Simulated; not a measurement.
# B2Ga5Rh6, PBE: a self-consistent calculation at fixed positions

Program: an electronic-structure code (development build), plane waves with its own PAW datasets. The cell is a known structure type with other elements put in, then strained and with its atoms displaced. It was generated, and needn't be a real material.

## Input

Lengths are in Å, energies in eV and positions fractional. Keys for the starting density, mixing and convergence are left out.

```yaml
crystal:
  lattice:
    - [3.090014, 5.282327, -0.000947]
    - [-3.114671, 5.296562, -0.006702]
    - [0.004898, -0.003759, 5.2559]
  atoms:
    - { symbol: B, position: [0.995171, 0.00214, 0.495107] }
    - { symbol: Ga, position: [0.00821, 0.597816, 0.017012] }
    - { symbol: Ga, position: [0.600098, 0.386141, 0.000191] }
    - { symbol: Ga, position: [0.396943, 0.996533, 0.996649] }
    - { symbol: B, position: [0.00246, 0.014224, 0.994793] }
    - { symbol: Ga, position: [0.339651, 0.331066, 0.505925] }
    - { symbol: Ga, position: [0.669542, 0.655048, 0.480966] }
    - { symbol: Rh, position: [0.250235, 0.76144, 0.245587] }
    - { symbol: Rh, position: [0.751171, 0.00549, 0.750101] }
    - { symbol: Rh, position: [0.017408, 0.249788, 0.249194] }
    - { symbol: Rh, position: [0.241006, 0.736042, 0.741424] }
    - { symbol: Rh, position: [0.73781, 0.01066, 0.246796] }
    - { symbol: Rh, position: [0.991375, 0.258852, 0.747144] }
kpoints:
  mp_grid: { grid: [4, 4, 4], shift: [0.0, 0.0, 0.0] }
magnetization:
  spin_polarized: false
scf:
  occupations: { method: fermi_dirac }
  lower_state_search: "off"
hamiltonian:
  pseudopotentials: { kind: paw }
  xc: pbe
basis:
  ecutwfc: 420
```

## Result

- Free energy: -57647.8487 eV per cell, -4434.4499 eV per atom (its zero depends on the PAW datasets)
- Energy extrapolated to zero smearing: -57647.7594 eV per cell
- Valence electrons: 173
- k-points at the start of the run: 36
- Spin: not polarised

Electrons near each atom are the smooth valence density's integral over a sphere (radii in Å: B 1.15, Ga 1.40, Rh 1.40). The spheres may overlap, only waves up to 11 Å⁻¹ are summed, and the values aren't ionic charges.

| Atom | Electrons |
|---|---|
| B 1 | 3.77 |
| Ga 2 | 12.44 |
| Ga 3 | 12.47 |
| Ga 4 | 12.47 |
| B 5 | 3.91 |
| Ga 6 | 12.07 |
| Ga 7 | 11.98 |
| Rh 8 | 16.94 |
| Rh 9 | 16.95 |
| Rh 10 | 16.95 |
| Rh 11 | 16.84 |
| Rh 12 | 16.88 |
| Rh 13 | 16.94 |

Long-wave Fourier components of the smooth valence density, as its integral over the cell times exp(-iG·r), in electrons:

| h k l | d, Å | Re | Im |
|---|---|---|---|
| 0 1 0 | 5.363 | 14.3 | -2.97 |
| 1 0 0 | 5.341 | 15.0 | -1.21 |
| 1 1 0 | 5.289 | 15.3 | 1.69 |
| 0 0 1 | 5.256 | 11.1 | -1.91 |
| 0 1 -1 | 3.758 | 3.60 | 0.67 |
| 0 1 1 | 3.749 | 6.68 | -1.51 |
| 1 0 1 | 3.748 | 3.14 | 0.56 |
| 1 0 -1 | 3.745 | 4.48 | -1.40 |
| 1 1 -1 | 3.731 | 6.47 | -1.96 |
| 1 1 1 | 3.726 | -0.02 | 3.87 |
| 1 -1 0 | 3.102 | -15.8 | 22.8 |
| 1 2 0 | 3.072 | -11.0 | 24.5 |
| 2 1 0 | 3.060 | -13.5 | -24.1 |
| 0 2 0 | 2.681 | -11.9 | -1.38 |

This state isn't known to be the ground state.
